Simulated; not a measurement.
# Ba2BiSbO6, a composed functional: a self-consistent calculation at fixed positions

Program: an electronic-structure code (development build), plane waves with its own PAW datasets. The cell matches entry 2100573 of the Crystallography Open Database, at 0.980 times its volume per atom.

## Input

Lengths are in Å, energies in eV and positions fractional. Keys for the starting density, mixing and convergence are left out.

```yaml
crystal:
  lattice:
    - [0.0, 5.978367, 0.0]
    - [2.997656, -2.989183, 4.225608]
    - [3.029532, 2.989183, -4.225608]
  atoms:
    - { symbol: Ba, position: [0.2484, 0.7509, 0.2541] }
    - { symbol: Ba, position: [0.7516, 0.2491, 0.7459] }
    - { symbol: Bi, position: [0.0, 0.0, 0.0] }
    - { symbol: Sb, position: [0.5, 0.5, 0.5] }
    - { symbol: O, position: [0.2685, 0.3197, 0.7827] }
    - { symbol: O, position: [0.7315, 0.6803, 0.2173] }
    - { symbol: O, position: [0.23882, 0.24252, 0.29688] }
    - { symbol: O, position: [0.29318, 0.75748, 0.70312] }
    - { symbol: O, position: [0.76118, 0.75748, 0.70312] }
    - { symbol: O, position: [0.70682, 0.24252, 0.29688] }
kpoints:
  mp_grid: { grid: [4, 4, 4], shift: [0.0, 0.0, 0.5] }
magnetization:
  spin_polarized: false
scf:
  occupations: { method: fermi_dirac }
  lower_state_search: "off"
hamiltonian:
  pseudopotentials: { kind: paw }
  xc: { exchange: { rpbe: 0.34, rpw86: 0.66 }, correlation: pbesol }
basis:
  ecutwfc: 420
```

## Result

- Free energy: -34449.7844 eV per cell, -3444.9784 eV per atom (its zero depends on the PAW datasets)
- Energy extrapolated to zero smearing: -34449.7844 eV per cell
- Valence electrons: 86
- k-points at the start of the run: 20
- Spin: not polarised

Electrons near each atom are the smooth valence density's integral over a sphere (radii in Å: Ba 1.40, Bi 1.40, Sb 1.40, O 0.95). The spheres may overlap, only waves up to 11 Å⁻¹ are summed, and the values aren't ionic charges.

| Atom | Electrons |
|---|---|
| Ba 1 | 7.38 |
| Ba 2 | 7.38 |
| Bi 3 | 12.77 |
| Sb 4 | 14.00 |
| O 5 | 5.74 |
| O 6 | 5.74 |
| O 7 | 5.73 |
| O 8 | 5.73 |
| O 9 | 5.73 |
| O 10 | 5.73 |

Long-wave Fourier components of the smooth valence density, as its integral over the cell times exp(-iG·r), in electrons:

| h k l | d, Å | Re | Im |
|---|---|---|---|
| 0 0 1 | 4.916 | -4.91 | 0.00 |
| 0 1 0 | 4.898 | -3.98 | 0.00 |
| 1 -1 1 | 4.881 | -3.75 | 0.00 |
| 1 0 0 | 4.881 | -3.75 | 0.00 |
| 1 -1 0 | 4.245 | 20.5 | 0.00 |
| 1 0 1 | 4.245 | 20.5 | 0.00 |
| 0 1 -1 | 4.226 | 19.8 | 0.00 |
| 0 1 1 | 3.014 | 13.0 | 0.00 |
| 1 0 -1 | 2.999 | 15.1 | 0.00 |
| 1 -1 2 | 2.999 | 15.1 | 0.00 |
| 1 -2 1 | 2.991 | 15.2 | 0.00 |
| 1 1 0 | 2.991 | 15.2 | 0.00 |
| 2 -1 1 | 2.989 | 14.5 | 0.00 |
| 1 -1 -1 | 2.567 | 4.73 | 0.00 |

This state isn't known to be the ground state.
